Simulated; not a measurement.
# In, a composed functional: a self-consistent calculation at fixed positions

Program: an electronic-structure code (development build), plane waves with its own PAW datasets. The cell matches entry 9017525 of the Crystallography Open Database, at 0.970 times its volume per atom.

## Input

Lengths are in Å, energies in eV and positions fractional. Keys for the starting density, mixing and convergence are left out.

```yaml
crystal:
  lattice:
    - [-1.60995547, 1.60995547, 2.44611088]
    - [1.60995547, -1.60995547, 2.44611088]
    - [1.60995547, 1.60995547, -2.44611088]
  atoms:
    - { symbol: In, position: [0.0, 0.0, 0.0] }
kpoints:
  mp_grid: { grid: [7, 7, 8], shift: [0.5, 0.5, 0.0] }
magnetization:
  spin_polarized: false
scf:
  occupations: { method: fermi_dirac, width: 0.0387 }
  lower_state_search: "off"
hamiltonian:
  pseudopotentials: { kind: paw }
  xc: { exchange: r2scan, correlation: pbe }
basis:
  ecutwfc: 500
```

## Result

- Free energy: -5611.4231 eV per cell, -5611.4231 eV per atom (its zero depends on the PAW datasets)
- Energy extrapolated to zero smearing: -5611.4220 eV per cell
- Valence electrons: 13
- k-points at the start of the run: 116
- Spin: not polarised

Electrons near each atom are the smooth valence density's integral over a sphere (radii in Å: In 1.40). The spheres may overlap, only waves up to 11 Å⁻¹ are summed, and the values aren't ionic charges.

| Atom | Electrons |
|---|---|
| In 1 | 11.38 |

Long-wave Fourier components of the smooth valence density, as its integral over the cell times exp(-iG·r), in electrons:

| h k l | d, Å | Re | Im |
|---|---|---|---|
| 0 1 0 | 2.690 | 6.80 | 0.00 |
| 0 1 -1 | 2.690 | 6.80 | 0.00 |
| 1 0 0 | 2.690 | 6.80 | 0.00 |
| 1 0 -1 | 2.690 | 6.80 | 0.00 |
| 1 1 -1 | 2.446 | 6.15 | 0.00 |
| 1 -1 0 | 2.277 | 5.63 | 0.00 |
| 0 0 1 | 2.277 | 5.62 | 0.00 |
| 1 1 -2 | 1.667 | 3.55 | 0.00 |
| 2 0 -1 | 1.667 | 3.56 | 0.00 |
| 0 2 -1 | 1.667 | 3.56 | 0.00 |
| 1 1 0 | 1.667 | 3.55 | 0.00 |
| 1 -1 1 | 1.610 | 3.34 | 0.00 |
| 1 -1 -1 | 1.610 | 3.34 | 0.00 |
| 1 2 -2 | 1.455 | 2.67 | 0.00 |

This state isn't known to be the ground state.
